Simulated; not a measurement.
# K2NaBF6, r2SCAN: a self-consistent calculation at fixed positions

Program: an electronic-structure code (development build), plane waves with its own PAW datasets. The cell is a known structure type with other elements put in, at an estimated volume. It was generated, and needn't be a real material.

## Input

Lengths are in Å, energies in eV and positions fractional. Keys for the starting density, mixing and convergence are left out.

```yaml
crystal:
  lattice:
    - [0.0, 4.016231, 4.016231]
    - [4.016231, 0.0, 4.016231]
    - [4.016231, 4.016231, 0.0]
  atoms:
    - { symbol: K, position: [0.25, 0.25, 0.25] }
    - { symbol: K, position: [0.75, 0.75, 0.75] }
    - { symbol: Na, position: [0.5, 0.5, 0.5] }
    - { symbol: B, position: [0.0, 0.0, 0.0] }
    - { symbol: F, position: [0.7775, 0.2225, 0.2225] }
    - { symbol: F, position: [0.2225, 0.7775, 0.2225] }
    - { symbol: F, position: [0.2225, 0.7775, 0.7775] }
    - { symbol: F, position: [0.7775, 0.2225, 0.7775] }
    - { symbol: F, position: [0.2225, 0.2225, 0.7775] }
    - { symbol: F, position: [0.7775, 0.7775, 0.2225] }
kpoints:
  mp_grid: { grid: [4, 4, 4], shift: [0.0, 0.0, 0.0] }
magnetization:
  spin_polarized: false
scf:
  occupations: { method: gaussian, width: 0.0588 }
  lower_state_search: "off"
hamiltonian:
  pseudopotentials: { kind: paw }
  xc: r2scan
basis:
  ecutwfc: 500
```

## Result

- Free energy: -9598.5529 eV per cell, -959.8553 eV per atom (its zero depends on the PAW datasets)
- Energy extrapolated to zero smearing: -9598.5529 eV per cell
- Valence electrons: 72
- k-points at the start of the run: 8
- Spin: not polarised

Electrons near each atom are the smooth valence density's integral over a sphere (radii in Å: K 1.40, Na 1.40, B 1.15, F 0.96). The spheres may overlap, only waves up to 11 Å⁻¹ are summed, and the values aren't ionic charges.

| Atom | Electrons |
|---|---|
| K 1 | 7.84 |
| K 2 | 7.84 |
| Na 3 | 8.52 |
| B 4 | 2.53 |
| F 5 | 6.73 |
| F 6 | 6.73 |
| F 7 | 6.73 |
| F 8 | 6.73 |
| F 9 | 6.73 |
| F 10 | 6.73 |

Long-wave Fourier components of the smooth valence density, as its integral over the cell times exp(-iG·r), in electrons:

| h k l | d, Å | Re | Im |
|---|---|---|---|
| 0 0 1 | 4.638 | 0.69 | 0.00 |
| 0 1 0 | 4.638 | 0.69 | 0.00 |
| 1 0 0 | 4.638 | 0.69 | 0.00 |
| 1 1 1 | 4.638 | 0.69 | 0.00 |
| 0 1 1 | 4.016 | 9.39 | 0.00 |
| 1 0 1 | 4.016 | 9.39 | 0.00 |
| 1 1 0 | 4.016 | 9.39 | 0.00 |
| 0 1 -1 | 2.840 | 7.46 | 0.00 |
| 1 0 -1 | 2.840 | 7.46 | 0.00 |
| 1 1 2 | 2.840 | 7.46 | 0.00 |
| 1 2 1 | 2.840 | 7.46 | 0.00 |
| 1 -1 0 | 2.840 | 7.46 | 0.00 |
| 2 1 1 | 2.840 | 7.46 | 0.00 |
| 0 1 2 | 2.422 | -6.96 | 0.00 |

This state isn't known to be the ground state.
